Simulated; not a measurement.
# HgS3Cl2, a composed functional: a self-consistent calculation at fixed positions

Program: an electronic-structure code (development build), plane waves with its own PAW datasets. The system is an isolated atom, molecule or cluster in a periodic box.

## Input

Lengths are in Å, energies in eV and positions fractional. Keys for the starting density, mixing and convergence are left out.

```yaml
crystal:
  lattice:
    - [10.644873, 0.0, 0.0]
    - [0.0, 11.414213, 0.0]
    - [0.0, 0.0, 10.604364]
  atoms:
    - { symbol: Hg, position: [0.508513514, 0.499383475, 0.532334367] }
    - { symbol: S, position: [0.340762532, 0.422254328, 0.602350822] }
    - { symbol: S, position: [0.534685818, 0.55984871, 0.342064254] }
    - { symbol: S, position: [0.659237468, 0.516914256, 0.657935746] }
    - { symbol: Cl, position: [0.579917367, 0.317794492, 0.475866256] }
    - { symbol: Cl, position: [0.439768363, 0.682205508, 0.590322186] }
kpoints:
  mp_grid: { grid: [1, 1, 1], shift: [0, 0, 0] }
magnetization:
  spin_polarized: false
scf:
  occupations: { method: fermi_dirac }
hamiltonian:
  pseudopotentials: { kind: paw }
  xc:
    exchange: pbe
    correlation: pbe
    exx: { coeff: 0.311, omega: 0.295 }
basis:
  ecutwfc: 420
```

## Result

- Free energy: -18674.9130 eV per cell, -3112.4855 eV per atom (its zero depends on the PAW datasets)
- Valence electrons: 52
- k-points at the start of the run: 1
- Spin: not polarised

Electrons near each atom are the smooth valence density's integral over a sphere (radii in Å: Hg 1.40, S 1.32, Cl 1.28). The spheres may overlap, only waves up to 11 Å⁻¹ are summed, and the values aren't ionic charges.

| Atom | Electrons |
|---|---|
| Hg 1 | 19.50 |
| S 2 | 5.27 |
| S 3 | 5.23 |
| S 4 | 5.32 |
| Cl 5 | 6.16 |
| Cl 6 | 6.16 |

Long-wave Fourier components of the smooth valence density, as its integral over the cell times exp(-iG·r), in electrons:

| h k l | d, Å | Re | Im |
|---|---|---|---|
| 0 1 0 | 11.414 | -40.5 | -0.05 |
| 1 0 0 | 10.645 | -42.5 | 2.96 |
| 0 0 1 | 10.604 | -41.4 | 9.74 |
| 1 1 0 | 7.785 | 35.1 | -3.89 |
| 1 -1 0 | 7.785 | 31.1 | -1.73 |
| 0 1 1 | 7.769 | 30.6 | -6.24 |
| 0 1 -1 | 7.769 | 33.3 | 9.26 |
| 1 0 1 | 7.513 | 36.1 | -7.24 |
| 1 0 -1 | 7.513 | 33.3 | 4.28 |
| 1 1 1 | 6.275 | -27.9 | 4.63 |
| 1 1 -1 | 6.275 | -30.6 | -2.99 |
| 1 -1 1 | 6.275 | -26.2 | 6.44 |
| 1 -1 -1 | 6.275 | -23.1 | -3.24 |
| 0 2 0 | 5.707 | 20.0 | -0.16 |

This state isn't known to be the ground state.
